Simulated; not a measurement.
# NO2, r2SCAN: a self-consistent calculation at fixed positions

Program: an electronic-structure code (development build), plane waves with its own PAW datasets. The system is an isolated atom, molecule or cluster in a periodic box.

## Input

Lengths are in Å, energies in eV and positions fractional. Keys for the starting density, mixing and convergence are left out.

```yaml
crystal:
  lattice:
    - [11.637131, 0.0, 0.0]
    - [0.0, 10.238938, 0.0]
    - [0.0, 0.0, 10.657526]
  atoms:
    - { symbol: "N", position: [0.482011519, 0.526243806, 0.522472965] }
    - { symbol: O, position: [0.416558695, 0.48445233, 0.445050514] }
    - { symbol: O, position: [0.583441305, 0.473756194, 0.554949486], spin: 1.0 }
kpoints:
  mp_grid: { grid: [1, 1, 1], shift: [0.0, 0.0, 0.0] }
magnetization:
  spin_polarized: true
scf:
  occupations: { method: fermi_dirac }
hamiltonian:
  pseudopotentials: { kind: paw }
  xc: r2scan
basis:
  ecutwfc: 500
```

## Result

- Free energy: -1516.1753 eV per cell, -505.3918 eV per atom (its zero depends on the PAW datasets)
- Energy extrapolated to zero smearing: -1516.1752 eV per cell
- Valence electrons: 17
- k-points at the start of the run: 1
- Spin: collinear
- Total spin moment of the cell: about 1.0 μB

Electrons near each atom are the smooth valence density's integral over a sphere (radii in Å: N 1.02, O 0.95). The spheres may overlap, only waves up to 11 Å⁻¹ are summed, and the values aren't ionic charges. The spin moments are the program's own, from other spheres that don't overlap.

| Atom | Electrons | Spin moment, μB |
|---|---|---|
| N 1 | 5.79 | 0.14 |
| O 2 | 5.94 | 0.15 |
| O 3 | 5.65 | 0.27 |

Long-wave Fourier components of the smooth valence density, as its integral over the cell times exp(-iG·r), in electrons:

| h k l | d, Å | Re | Im |
|---|---|---|---|
| 1 0 0 | 11.637 | -14.9 | -0.49 |
| 0 0 1 | 10.658 | -15.7 | 0.69 |
| 0 1 0 | 10.239 | -16.2 | -0.77 |
| 1 0 1 | 7.860 | 11.9 | -0.19 |
| 1 0 -1 | 7.860 | 15.7 | 1.14 |
| 1 1 0 | 7.687 | 14.5 | 1.05 |
| 1 -1 0 | 7.687 | 14.0 | -0.08 |
| 0 1 1 | 7.384 | 15.0 | 0.04 |
| 0 1 -1 | 7.384 | 15.0 | 1.30 |
| 1 1 1 | 6.234 | -11.6 | -0.09 |
| 1 1 -1 | 6.234 | -15.3 | -1.83 |
| 1 -1 1 | 6.234 | -11.1 | 0.37 |
| 1 -1 -1 | 6.234 | -14.8 | -0.34 |
| 2 0 0 | 5.819 | 9.58 | 0.89 |

This state isn't known to be the ground state.
